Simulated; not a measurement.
# I2O2Cl2, a composed functional: a self-consistent calculation at fixed positions

Program: an electronic-structure code (development build), plane waves with its own PAW datasets. The cell is strained, with displaced atoms. It was generated, and needn't be a real material.

## Input

Lengths are in Å, energies in eV and positions fractional. Keys for the starting density, mixing and convergence are left out.

```yaml
crystal:
  lattice:
    - [3.953977, 0.106267, -0.126614]
    - [0.092098, 3.47798, -0.080387]
    - [-0.25167, -0.184368, 8.276117]
  atoms:
    - { symbol: I, position: [0.99123, 0.518475, 0.116042] }
    - { symbol: I, position: [0.506836, 0.000219, 0.869647] }
    - { symbol: O, position: [0.019913, 0.995832, 0.965184] }
    - { symbol: O, position: [0.49498, 0.484783, 0.028459] }
    - { symbol: Cl, position: [0.009314, 0.992868, 0.357771] }
    - { symbol: Cl, position: [0.508075, 0.478945, 0.655114] }
kpoints:
  mp_grid: { grid: [3, 3, 1], shift: [0, 0, 0] }
magnetization:
  spin_polarized: false
scf:
  occupations: { method: fermi_dirac, width: 0.0176 }
hamiltonian:
  pseudopotentials: { kind: paw }
  xc: { preset: r2scan0, exx: 0.3 }
basis:
  ecutwfc: 500
```

## Result

The hybrid ran on the mesh above. Its free energy and density were then corrected to a 5×5×2 mesh, by adding the change that an r2SCAN run showed between the two meshes.

- Free energy: -18345.0873 eV per cell, -3057.5145 eV per atom (its zero depends on the PAW datasets)
- Valence electrons: 60
- k-points at the start of the run: 5
- Spin: not polarised

Electrons near each atom are the smooth valence density's integral over a sphere (radii in Å: I 1.40, O 0.95, Cl 1.28). The spheres may overlap, only waves up to 11 Å⁻¹ are summed, and the values aren't ionic charges.

| Atom | Electrons |
|---|---|
| I 1 | 15.25 |
| I 2 | 15.28 |
| O 3 | 5.80 |
| O 4 | 5.80 |
| Cl 5 | 6.22 |
| Cl 6 | 6.29 |

Long-wave Fourier components of the smooth valence density, as its integral over the cell times exp(-iG·r), in electrons:

| h k l | d, Å | Re | Im |
|---|---|---|---|
| 0 0 1 | 8.258 | 25.7 | 1.49 |
| 0 0 2 | 4.129 | 7.10 | 0.74 |
| 1 0 0 | 3.944 | 0.00 | 0.35 |
| 1 0 -1 | 3.646 | 0.52 | 21.2 |
| 1 0 1 | 3.478 | 0.17 | -20.2 |
| 0 1 0 | 3.472 | 0.15 | 0.59 |
| 0 1 -1 | 3.251 | -2.16 | -9.59 |
| 0 1 1 | 3.153 | 0.35 | 10.9 |
| 1 0 -2 | 2.943 | 1.45 | 9.12 |
| 1 0 2 | 2.769 | 2.59 | -9.96 |
| 0 0 3 | 2.753 | 0.25 | -2.01 |
| 0 1 -2 | 2.715 | -1.63 | -26.9 |
| 1 1 0 | 2.675 | -4.21 | 1.22 |
| 0 1 2 | 2.603 | -0.92 | 25.9 |

This state isn't known to be the ground state.
